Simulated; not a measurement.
# CaSi6, r2SCAN: a self-consistent calculation at fixed positions

Program: an electronic-structure code (development build), plane waves with its own PAW datasets. The cell is a known structure type with other elements put in, at an estimated volume, with no exact symmetry. It was generated, and needn't be a real material.

## Input

Lengths are in Å, energies in eV and positions fractional. Keys for the starting density, mixing and convergence are left out.

```yaml
crystal:
  lattice:
    - [5.01065308, 0.02072457, 0.03425227]
    - [0.02072457, 4.94292041, 0.04999321]
    - [0.03425227, 0.04999321, 4.9722397]
  atoms:
    - { symbol: Ca, position: [0.511662, 0.499219, 0.484163] }
    - { symbol: Si, position: [0.039066, 0.000424, 0.301159] }
    - { symbol: Si, position: [0.978545, 0.998759, 0.712079] }
    - { symbol: Si, position: [0.332074, 0.987251, 0.991119] }
    - { symbol: Si, position: [0.729612, 0.983167, 0.039575] }
    - { symbol: Si, position: [0.985246, 0.278928, 0.993886] }
    - { symbol: Si, position: [0.018758, 0.72215, 0.03125] }
kpoints:
  mp_grid: { grid: [4, 4, 4], shift: [0.0, 0.0, 0.5] }
magnetization:
  spin_polarized: false
scf:
  occupations: { method: gaussian, width: 0.2629 }
  lower_state_search: "off"
hamiltonian:
  pseudopotentials: { kind: paw }
  xc: r2scan
basis:
  ecutwfc: 500
```

## Result

- Free energy: -5641.1990 eV per cell, -805.8856 eV per atom (its zero depends on the PAW datasets)
- Energy extrapolated to zero smearing: -5641.1248 eV per cell
- Valence electrons: 34
- k-points at the start of the run: 32
- Spin: not polarised

Electrons near each atom are the smooth valence density's integral over a sphere (radii in Å: Ca 1.40, Si 1.40). The spheres may overlap, only waves up to 11 Å⁻¹ are summed, and the values aren't ionic charges.

| Atom | Electrons |
|---|---|
| Ca 1 | 8.27 |
| Si 2 | 5.03 |
| Si 3 | 4.82 |
| Si 4 | 4.57 |
| Si 5 | 5.28 |
| Si 6 | 4.83 |
| Si 7 | 5.06 |

Long-wave Fourier components of the smooth valence density, as its integral over the cell times exp(-iG·r), in electrons:

| h k l | d, Å | Re | Im |
|---|---|---|---|
| 1 0 0 | 5.010 | 1.08 | 0.58 |
| 0 0 1 | 4.971 | 1.21 | -1.62 |
| 0 1 0 | 4.942 | 1.88 | 0.48 |
| 1 0 1 | 3.553 | 7.50 | 0.20 |
| 0 1 1 | 3.541 | 8.47 | 0.70 |
| 1 1 0 | 3.533 | 8.22 | -0.45 |
| 1 0 -1 | 3.505 | 7.66 | -0.65 |
| 1 -1 0 | 3.504 | 7.60 | -0.36 |
| 0 1 -1 | 3.470 | 7.47 | -0.07 |
| 1 1 1 | 2.913 | -6.37 | -0.01 |
| 1 -1 -1 | 2.870 | -6.35 | 1.14 |
| 1 -1 1 | 2.858 | -7.02 | 0.12 |
| 1 1 -1 | 2.848 | -6.38 | 0.96 |
| 2 0 0 | 2.505 | 6.31 | -0.46 |

This state isn't known to be the ground state.
